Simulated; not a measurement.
# Mg2Tl4, a composed functional: a self-consistent calculation at fixed positions

Program: an electronic-structure code (development build), plane waves with its own PAW datasets. The cell is a known structure type with other elements put in, at an estimated volume. It was generated, and needn't be a real material.

## Input

Lengths are in Å, energies in eV and positions fractional. Keys for the starting density, mixing and convergence are left out.

```yaml
crystal:
  lattice:
    - [-3.355022, 3.355022, 2.931245]
    - [3.355022, -3.355022, 2.931245]
    - [3.355022, 3.355022, -2.931245]
  atoms:
    - { symbol: Mg, position: [0.25, 0.25, 0.0] }
    - { symbol: Mg, position: [0.75, 0.75, 0.0] }
    - { symbol: Tl, position: [0.666, 0.166, 0.832] }
    - { symbol: Tl, position: [0.166, 0.334, 0.5] }
    - { symbol: Tl, position: [0.334, 0.834, 0.168] }
    - { symbol: Tl, position: [0.834, 0.666, 0.5] }
kpoints:
  mp_grid: { grid: [3, 3, 2], shift: [0, 0, 0] }
magnetization:
  spin_polarized: false
scf:
  occupations: { method: fermi_dirac }
hamiltonian:
  pseudopotentials: { kind: paw }
  xc:
    exchange: hjs_pbesol
    correlation: pbesol
    exx: { coeff: 0.343, omega: 0.207 }
basis:
  ecutwfc: 420
```

## Result

The hybrid ran on the mesh above. Its free energy and density were then corrected to a 4×4×4 mesh, by adding the change that a PBEsol run showed between the two meshes.

- Free energy: -49245.0473 eV per cell, -8207.5079 eV per atom (its zero depends on the PAW datasets)
- Valence electrons: 72
- k-points at the start of the run: 8
- Spin: not polarised

Electrons near each atom are the smooth valence density's integral over a sphere (radii in Å: Mg 1.40, Tl 1.40). The spheres may overlap, only waves up to 11 Å⁻¹ are summed, and the values aren't ionic charges.

| Atom | Electrons |
|---|---|
| Mg 1 | 9.13 |
| Mg 2 | 9.13 |
| Tl 3 | 11.39 |
| Tl 4 | 11.39 |
| Tl 5 | 11.39 |
| Tl 6 | 11.39 |

Long-wave Fourier components of the smooth valence density, as its integral over the cell times exp(-iG·r), in electrons:

| h k l | d, Å | Re | Im |
|---|---|---|---|
| 0 0 1 | 4.745 | 6.80 | 0.00 |
| 1 -1 0 | 4.745 | 6.79 | 0.00 |
| 1 -1 -1 | 3.355 | -0.40 | 0.00 |
| 1 -1 1 | 3.355 | -0.40 | 0.00 |
| 1 1 -1 | 2.931 | 13.0 | 0.00 |
| 0 1 1 | 2.671 | 18.1 | 0.00 |
| 0 1 -2 | 2.671 | -18.1 | 0.00 |
| 1 0 1 | 2.671 | -18.1 | 0.00 |
| 1 0 -2 | 2.671 | 18.1 | 0.00 |
| 1 -2 0 | 2.671 | -18.1 | 0.00 |
| 1 -2 1 | 2.671 | 18.1 | 0.00 |
| 2 -1 0 | 2.671 | 18.1 | 0.00 |
| 2 -1 -1 | 2.671 | -18.1 | 0.00 |
| 0 2 -1 | 2.494 | -18.4 | 0.00 |

This state isn't known to be the ground state.
